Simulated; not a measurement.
# NCH5, a composed functional: a self-consistent calculation at fixed positions

Program: an electronic-structure code (development build), plane waves with its own PAW datasets. The system is an isolated atom, molecule or cluster in a periodic box.

## Input

Lengths are in Å, energies in eV and positions fractional. Keys for the starting density, mixing and convergence are left out.

```yaml
crystal:
  lattice:
    - [9.104799, 0.0, 0.0]
    - [0.0, 9.024334, 0.0]
    - [0.0, 0.0, 9.421664]
  atoms:
    - { symbol: "N", position: [0.494397046, 0.490377217, 0.401279775] }
    - { symbol: C, position: [0.500966843, 0.481573443, 0.555255953] }
    - { symbol: H, position: [0.49719994, 0.597921993, 0.38950153] }
    - { symbol: H, position: [0.39852456, 0.459381475, 0.385121588] }
    - { symbol: H, position: [0.60147544, 0.434836408, 0.591904313] }
    - { symbol: H, position: [0.411848322, 0.402078007, 0.600474933] }
    - { symbol: H, position: [0.489697224, 0.576795357, 0.614878412] }
kpoints:
  mp_grid: { grid: [1, 1, 1], shift: [0.0, 0.0, 0.0] }
magnetization:
  spin_polarized: false
scf:
  occupations: { method: gaussian, width: 0.0265 }
  lower_state_search: "off"
hamiltonian:
  pseudopotentials: { kind: paw }
  xc: { exchange: r2scan, correlation: pbe }
basis:
  ecutwfc: 500
```

## Result

- Free energy: -717.3580 eV per cell, -102.4797 eV per atom (its zero depends on the PAW datasets)
- Energy extrapolated to zero smearing: -717.3580 eV per cell
- Valence electrons: 14
- k-points at the start of the run: 1
- Spin: not polarised

Electrons near each atom are the smooth valence density's integral over a sphere (radii in Å: N 1.02, C 1.06, H 0.66). The spheres may overlap, only waves up to 11 Å⁻¹ are summed, and the values aren't ionic charges.

| Atom | Electrons |
|---|---|
| N 1 | 5.65 |
| C 2 | 4.77 |
| H 3 | 1.06 |
| H 4 | 1.17 |
| H 5 | 0.93 |
| H 6 | 0.81 |
| H 7 | 0.97 |

Long-wave Fourier components of the smooth valence density, as its integral over the cell times exp(-iG·r), in electrons:

| h k l | d, Å | Re | Im |
|---|---|---|---|
| 0 0 1 | 9.422 | -11.2 | -1.09 |
| 1 0 0 | 9.105 | -12.8 | -0.58 |
| 0 1 0 | 9.024 | -12.8 | -1.01 |
| 1 0 1 | 6.547 | 9.93 | 1.55 |
| 1 0 -1 | 6.547 | 10.6 | -0.70 |
| 0 1 1 | 6.517 | 10.5 | 2.01 |
| 0 1 -1 | 6.517 | 9.89 | -0.30 |
| 1 1 0 | 6.409 | 11.6 | 1.29 |
| 1 -1 0 | 6.409 | 11.8 | -0.29 |
| 1 1 1 | 5.299 | -9.22 | -2.18 |
| 1 1 -1 | 5.299 | -9.40 | 0.09 |
| 1 -1 1 | 5.299 | -8.87 | -0.87 |
| 1 -1 -1 | 5.299 | -10.0 | 1.50 |
| 0 0 2 | 4.711 | 4.71 | 1.20 |

This state isn't known to be the ground state.
